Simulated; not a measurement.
# AgPbLi2, PBE0: a self-consistent calculation at fixed positions

Program: an electronic-structure code (development build), plane waves with its own PAW datasets. The cell is a known structure type with other elements put in, then strained and with its atoms displaced. It was generated, and needn't be a real material.

## Input

Lengths are in Å, energies in eV and positions fractional. Keys for the starting density, mixing and convergence are left out.

```yaml
crystal:
  lattice:
    - [-0.06847, 3.297633, 3.273833]
    - [3.101285, -0.003597, 3.208959]
    - [3.278391, 3.409866, -0.180703]
  atoms:
    - { symbol: Ag, position: [0.704602, 0.703088, 0.801174] }
    - { symbol: Pb, position: [0.992555, 0.993086, 0.983999] }
    - { symbol: Li, position: [0.478571, 0.480908, 0.515567] }
    - { symbol: Li, position: [0.274509, 0.312226, 0.276703] }
kpoints:
  mp_grid: { grid: [3, 3, 3], shift: [0, 0, 0] }
magnetization:
  spin_polarized: false
scf:
  occupations: { method: fermi_dirac }
hamiltonian:
  pseudopotentials: { kind: paw }
  xc: pbe0
basis:
  ecutwfc: 420
```

## Result

The hybrid ran on the mesh above. Its free energy and density were then corrected to a 5×5×5 mesh, by adding the change that a PBE run showed between the two meshes.

- Free energy: -19910.4353 eV per cell, -4977.6088 eV per atom (its zero depends on the PAW datasets)
- Valence electrons: 39
- k-points at the start of the run: 14
- Spin: not polarised

Electrons near each atom are the smooth valence density's integral over a sphere (radii in Å: Ag 1.40, Pb 1.40, Li 1.40). The spheres may overlap, only waves up to 11 Å⁻¹ are summed, and the values aren't ionic charges.

| Atom | Electrons |
|---|---|
| Ag 1 | 18.22 |
| Pb 2 | 12.20 |
| Li 3 | 2.66 |
| Li 4 | 2.81 |

Long-wave Fourier components of the smooth valence density, as the integral over the cell of the density times exp(-iG·r), in electrons:

| h k l | d, Å | Re | Im |
|---|---|---|---|
| 0 0 1 | 3.995 | 11.8 | 13.2 |
| 1 0 0 | 3.821 | 2.77 | 12.1 |
| 0 1 0 | 3.715 | 2.03 | 12.1 |
| 1 1 1 | 3.713 | 12.0 | -11.0 |
| 1 0 1 | 3.353 | -5.25 | 2.40 |
| 1 1 0 | 3.323 | -2.85 | -5.15 |
| 0 1 1 | 3.216 | -5.02 | 2.57 |
| 1 0 -1 | 2.402 | 17.3 | 6.01 |
| 0 1 -1 | 2.400 | 17.2 | 5.69 |
| 1 1 2 | 2.358 | 18.1 | -0.21 |
| 2 1 1 | 2.322 | 16.4 | 5.68 |
| 1 -1 0 | 2.286 | 18.2 | 0.31 |
| 1 2 1 | 2.230 | 15.3 | 5.24 |
| 1 1 -1 | 2.068 | -4.34 | 3.46 |

This state isn't known to be the ground state.
